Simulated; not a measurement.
# Ag2InLa, PBE: a self-consistent calculation at fixed positions

Program: an electronic-structure code (development build), plane waves with its own PAW datasets. The cell matches entry 1509645 of the Crystallography Open Database, at 1.049 times its volume per atom.

## Input

Lengths are in Å, energies in eV and positions fractional. Keys for the starting density, mixing and convergence are left out.

```yaml
crystal:
  lattice:
    - [0.0, 3.635795, 3.635795]
    - [3.635795, 0.0, 3.635795]
    - [3.635795, 3.635795, 0.0]
  atoms:
    - { symbol: Ag, position: [0.25, 0.25, 0.25] }
    - { symbol: Ag, position: [0.75, 0.75, 0.75] }
    - { symbol: In, position: [0.0, 0.0, 0.0] }
    - { symbol: La, position: [0.5, 0.5, 0.5] }
kpoints:
  mp_grid: { grid: [4, 4, 4], shift: [0.0, 0.0, 0.0] }
magnetization:
  spin_polarized: false
scf:
  occupations: { method: methfessel_paxton, width: 0.0149 }
  lower_state_search: "off"
hamiltonian:
  pseudopotentials: { kind: paw }
  xc: pbe
basis:
  ecutwfc: 420
```

## Result

- Free energy: -27030.4211 eV per cell, -6757.6053 eV per atom (its zero depends on the PAW datasets)
- Energy extrapolated to zero smearing: -27030.4210 eV per cell
- Valence electrons: 62
- k-points at the start of the run: 8
- Spin: not polarised

Electrons near each atom are the smooth valence density's integral over a sphere (radii in Å: Ag 1.40, In 1.40, La 1.40). The spheres may overlap, only waves up to 11 Å⁻¹ are summed, and the values aren't ionic charges.

| Atom | Electrons |
|---|---|
| Ag 1 | 18.06 |
| Ag 2 | 18.06 |
| In 3 | 11.39 |
| La 4 | 8.22 |

Long-wave Fourier components of the smooth valence density, as its integral over the cell times exp(-iG·r), in electrons:

| h k l | d, Å | Re | Im |
|---|---|---|---|
| 0 1 0 | 4.198 | 3.36 | 0.00 |
| 1 0 0 | 4.198 | 3.36 | 0.00 |
| 1 1 1 | 4.198 | 3.36 | 0.00 |
| 0 0 1 | 4.198 | 3.36 | 0.00 |
| 0 1 1 | 3.636 | -14.5 | 0.00 |
| 1 0 1 | 3.636 | -14.5 | 0.00 |
| 1 1 0 | 3.636 | -14.5 | 0.00 |
| 1 1 2 | 2.571 | 31.6 | 0.00 |
| 1 2 1 | 2.571 | 31.6 | 0.00 |
| 1 -1 0 | 2.571 | 31.6 | 0.00 |
| 2 1 1 | 2.571 | 31.6 | 0.00 |
| 0 1 -1 | 2.571 | 31.6 | 0.00 |
| 1 0 -1 | 2.571 | 31.6 | 0.00 |
| 0 1 2 | 2.192 | 3.40 | 0.00 |

This state isn't known to be the ground state.
